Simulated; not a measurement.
# Ge2Lu2Au2, PBE: a self-consistent calculation at fixed positions

Program: an electronic-structure code (development build), plane waves with its own PAW datasets. The cell is a slab in vacuum. It was generated, and needn't be a real material.

## Input

Lengths are in Å, energies in eV and positions fractional. Keys for the starting density, mixing and convergence are left out.

```yaml
crystal:
  lattice:
    - [4.432492, 0.0, 0.0]
    - [-0.068253, -7.126256, 0.0]
    - [0.0, 0.0, 12.204563]
  atoms:
    - { symbol: Ge, position: [0.918154, 0.302763, 0.261273] }
    - { symbol: Ge, position: [0.406634, 0.791453, 0.154931] }
    - { symbol: Lu, position: [0.912704, 0.995637, 0.055177] }
    - { symbol: Lu, position: [0.914655, 0.493965, 0.050726] }
    - { symbol: Au, position: [0.897669, 0.703455, 0.259536] }
    - { symbol: Au, position: [0.413423, 0.202652, 0.156159] }
kpoints:
  mp_grid: { grid: [4, 3, 1], shift: [0.0, 0.5, 0.0] }
magnetization:
  spin_polarized: false
scf:
  occupations: { method: fermi_dirac }
  lower_state_search: "off"
hamiltonian:
  pseudopotentials: { kind: paw }
  xc: pbe
basis:
  ecutwfc: 420
```

## Result

- Free energy: -64351.5904 eV per cell, -10725.2651 eV per atom (its zero depends on the PAW datasets)
- Energy extrapolated to zero smearing: -64351.4693 eV per cell
- Valence electrons: 116
- k-points at the start of the run: 7
- Spin: not polarised

Electrons near each atom are the smooth valence density's integral over a sphere (radii in Å: Ge 1.40, Lu 1.40, Au 1.40). The spheres may overlap, only waves up to 11 Å⁻¹ are summed, and the values aren't ionic charges.

| Atom | Electrons |
|---|---|
| Ge 1 | 12.71 |
| Ge 2 | 12.87 |
| Lu 3 | 22.77 |
| Lu 4 | 22.68 |
| Au 5 | 17.80 |
| Au 6 | 17.87 |

Long-wave Fourier components of the smooth valence density, as its integral over the cell times exp(-iG·r), in electrons:

| h k l | d, Å | Re | Im |
|---|---|---|---|
| 0 0 1 | 12.205 | 61.5 | -74.5 |
| 0 1 0 | 7.126 | -0.74 | 0.05 |
| 0 1 1 | 6.154 | 5.81 | -0.85 |
| 0 1 -1 | 6.154 | 4.18 | -3.94 |
| 0 0 2 | 6.102 | -5.12 | -51.2 |
| 0 1 2 | 4.635 | 1.37 | -11.4 |
| 0 1 -2 | 4.635 | 8.02 | 6.58 |
| 1 0 0 | 4.432 | 34.3 | 21.4 |
| 1 0 1 | 4.166 | 28.1 | -3.76 |
| 1 0 -1 | 4.166 | 8.95 | 25.3 |
| 0 0 3 | 4.068 | 1.11 | -13.8 |
| 1 -1 0 | 3.780 | -8.32 | -11.7 |
| 1 1 0 | 3.748 | -16.0 | -3.46 |
| 1 -1 1 | 3.611 | -13.0 | 3.95 |

This state isn't known to be the ground state.
